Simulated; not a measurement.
# As8B4K12, a composed functional: a self-consistent calculation at fixed positions

Program: an electronic-structure code (development build), plane waves with its own PAW datasets. The cell is disordered. It was generated, and needn't be a real material.

## Input

Lengths are in Å, energies in eV and positions fractional. Keys for the starting density, mixing and convergence are left out.

```yaml
crystal:
  lattice:
    - [10.795665, -2.386399, 0.942511]
    - [0.32432, 10.260985, -0.372606]
    - [-0.793433, -1.10228, 7.417719]
  atoms:
    - { symbol: As, position: [0.883602, 0.031082, 0.760355] }
    - { symbol: As, position: [0.733986, 0.09061, 0.486921] }
    - { symbol: As, position: [0.828734, 0.276728, 0.781266] }
    - { symbol: As, position: [0.350233, 0.848189, 0.012087] }
    - { symbol: As, position: [0.981953, 0.619606, 0.052186] }
    - { symbol: As, position: [0.02747, 0.50107, 0.716656] }
    - { symbol: As, position: [0.944007, 0.879911, 0.463078] }
    - { symbol: As, position: [0.786463, 0.902066, 0.220008] }
    - { symbol: B, position: [0.926762, 0.373308, 0.07869] }
    - { symbol: B, position: [0.456453, 0.77296, 0.728387] }
    - { symbol: B, position: [0.25723, 0.680595, 0.750559] }
    - { symbol: B, position: [0.195953, 0.62749, 0.015006] }
    - { symbol: K, position: [0.025206, 0.204315, 0.474979] }
    - { symbol: K, position: [0.574236, 0.337165, 0.19822] }
    - { symbol: K, position: [0.318561, 0.087812, 0.336462] }
    - { symbol: K, position: [0.435668, 0.558267, 0.953998] }
    - { symbol: K, position: [0.050303, 0.936177, 0.034256] }
    - { symbol: K, position: [0.854441, 0.553344, 0.407265] }
    - { symbol: K, position: [0.54622, 0.265717, 0.690373] }
    - { symbol: K, position: [0.516176, 0.830869, 0.362062] }
    - { symbol: K, position: [0.175788, 0.743192, 0.404897] }
    - { symbol: K, position: [0.758502, 0.692885, 0.852712] }
    - { symbol: K, position: [0.622702, 0.00752, 0.947949] }
    - { symbol: K, position: [0.32005, 0.456928, 0.470453] }
kpoints:
  mp_grid: { grid: [2, 2, 3], shift: [0.5, 0.0, 0.0] }
magnetization:
  spin_polarized: false
scf:
  occupations: { method: gaussian, width: 0.1317 }
  lower_state_search: "off"
hamiltonian:
  pseudopotentials: { kind: paw }
  xc: { exchange: r2scan, correlation: pbesol }
basis:
  ecutwfc: 500
```

## Result

- Free energy: -58129.9042 eV per cell, -2422.0793 eV per atom (its zero depends on the PAW datasets)
- Energy extrapolated to zero smearing: -58129.8459 eV per cell
- Valence electrons: 240
- k-points at the start of the run: 6
- Spin: not polarised

Electrons near each atom are the smooth valence density's integral over a sphere (radii in Å: As 1.40, B 1.15, K 1.40). The spheres may overlap, only waves up to 11 Å⁻¹ are summed, and the values aren't ionic charges.

| Atom | Electrons |
|---|---|
| As 1 | 13.89 |
| As 2 | 13.88 |
| As 3 | 13.92 |
| As 4 | 13.97 |
| As 5 | 13.96 |
| As 6 | 13.76 |
| As 7 | 13.93 |
| As 8 | 13.96 |
| B 9 | 2.08 |
| B 10 | 2.18 |
| B 11 | 2.24 |
| B 12 | 2.22 |
| K 13 | 7.87 |
| K 14 | 7.83 |
| K 15 | 7.84 |
| K 16 | 7.88 |
| K 17 | 7.86 |
| K 18 | 7.87 |
| K 19 | 7.87 |
| K 20 | 7.88 |
| K 21 | 7.87 |
| K 22 | 7.84 |
| K 23 | 7.87 |
| K 24 | 7.84 |

Long-wave Fourier components of the smooth valence density, as its integral over the cell times exp(-iG·r), in electrons:

| h k l | d, Å | Re | Im |
|---|---|---|---|
| 1 0 0 | 10.897 | 35.0 | 36.5 |
| 0 1 0 | 9.915 | 22.4 | 22.8 |
| 1 -1 0 | 8.135 | -27.3 | 17.1 |
| 0 0 1 | 7.409 | -2.97 | 6.62 |
| 1 1 0 | 6.731 | 16.7 | 36.2 |
| 0 1 -1 | 6.548 | -34.8 | 42.4 |
| 1 0 -1 | 6.193 | 1.65 | -21.1 |
| 1 0 1 | 6.063 | -24.8 | 6.98 |
| 1 -1 1 | 5.889 | -37.0 | -31.7 |
| 0 1 1 | 5.468 | 13.5 | 8.08 |
| 2 0 0 | 5.449 | 12.6 | 42.0 |
| 1 1 -1 | 5.371 | -9.74 | -32.9 |
| 2 -1 0 | 5.206 | -12.9 | 4.70 |
| 1 -1 -1 | 5.142 | 5.38 | 8.27 |

This state isn't known to be the ground state.
